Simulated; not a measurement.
# Cu2N2, PBE: a self-consistent calculation at fixed positions

Program: an electronic-structure code (development build), plane waves with its own PAW datasets. The cell is a known structure type with other elements put in, at an estimated volume. It was generated, and needn't be a real material.

## Input

Lengths are in Å, energies in eV and positions fractional. Keys for the starting density, mixing and convergence are left out.

```yaml
crystal:
  lattice:
    - [3.04646977, 0.0, 0.0]
    - [-1.52323489, 2.63832262, 0.0]
    - [0.0, 0.0, 4.87454643]
  atoms:
    - { symbol: Cu, position: [0.3333, 0.6667, 0.0], spin: 1, spin_axis: [1.0, 0.0, 0.0] }
    - { symbol: Cu, position: [0.6666, 0.3333, 0.5], spin: 1, spin_axis: [1.0, 0.0, 0.0] }
    - { symbol: "N", position: [0.3333, 0.6667, 0.38] }
    - { symbol: "N", position: [0.6666, 0.3333, 0.88] }
kpoints:
  mp_grid: { grid: [7, 7, 4], shift: [0.0, 0.0, 0.0] }
magnetization:
  noncollinear: true
  spin_orbit: false
  spin_spiral: { q: [0.287, 0.036, -0.197] }
scf:
  occupations: { method: cold, width: 0.1916 }
hamiltonian:
  pseudopotentials: { kind: paw }
  xc: pbe
basis:
  ecutwfc: 420
```

## Result

- Free energy: -14013.9428 eV per cell, -3503.4857 eV per atom (its zero depends on the PAW datasets)
- Energy extrapolated to zero smearing: -14013.9405 eV per cell
- Valence electrons: 48
- k-points at the start of the run: 99
- Spin: spinor wavefunctions, with every site's spin moment under 0.01 μB

Electrons near each atom are the smooth valence density's integral over a sphere (radii in Å: Cu 1.40, N 1.02). The spheres may overlap, only waves up to 11 Å⁻¹ are summed, and the values aren't ionic charges.

| Atom | Electrons |
|---|---|
| Cu 1 | 19.79 |
| Cu 2 | 19.79 |
| N 3 | 4.98 |
| N 4 | 4.98 |

Long-wave Fourier components of the smooth valence density, as its integral over the cell times exp(-iG·r), in electrons:

| h k l | d, Å | Re | Im |
|---|---|---|---|
| 0 1 0 | 2.638 | -16.5 | 0.00 |
| 1 -1 0 | 2.638 | -16.6 | -0.01 |
| 1 0 0 | 2.638 | -16.6 | -0.01 |
| 0 0 2 | 2.437 | 26.3 | 5.50 |
| 0 1 1 | 2.320 | 3.06 | 18.5 |
| 0 1 -1 | 2.320 | -3.06 | 18.5 |
| 1 -1 1 | 2.320 | 3.05 | 18.5 |
| 1 -1 -1 | 2.320 | -3.07 | 18.5 |
| 1 0 1 | 2.320 | -3.05 | -18.5 |
| 1 0 -1 | 2.320 | 3.07 | -18.5 |
| 0 1 2 | 1.790 | -10.4 | -1.62 |
| 0 1 -2 | 1.790 | -10.4 | 1.62 |
| 1 -1 2 | 1.790 | -10.4 | -1.62 |
| 1 -1 -2 | 1.790 | -10.4 | 1.62 |

This state isn't known to be the ground state.
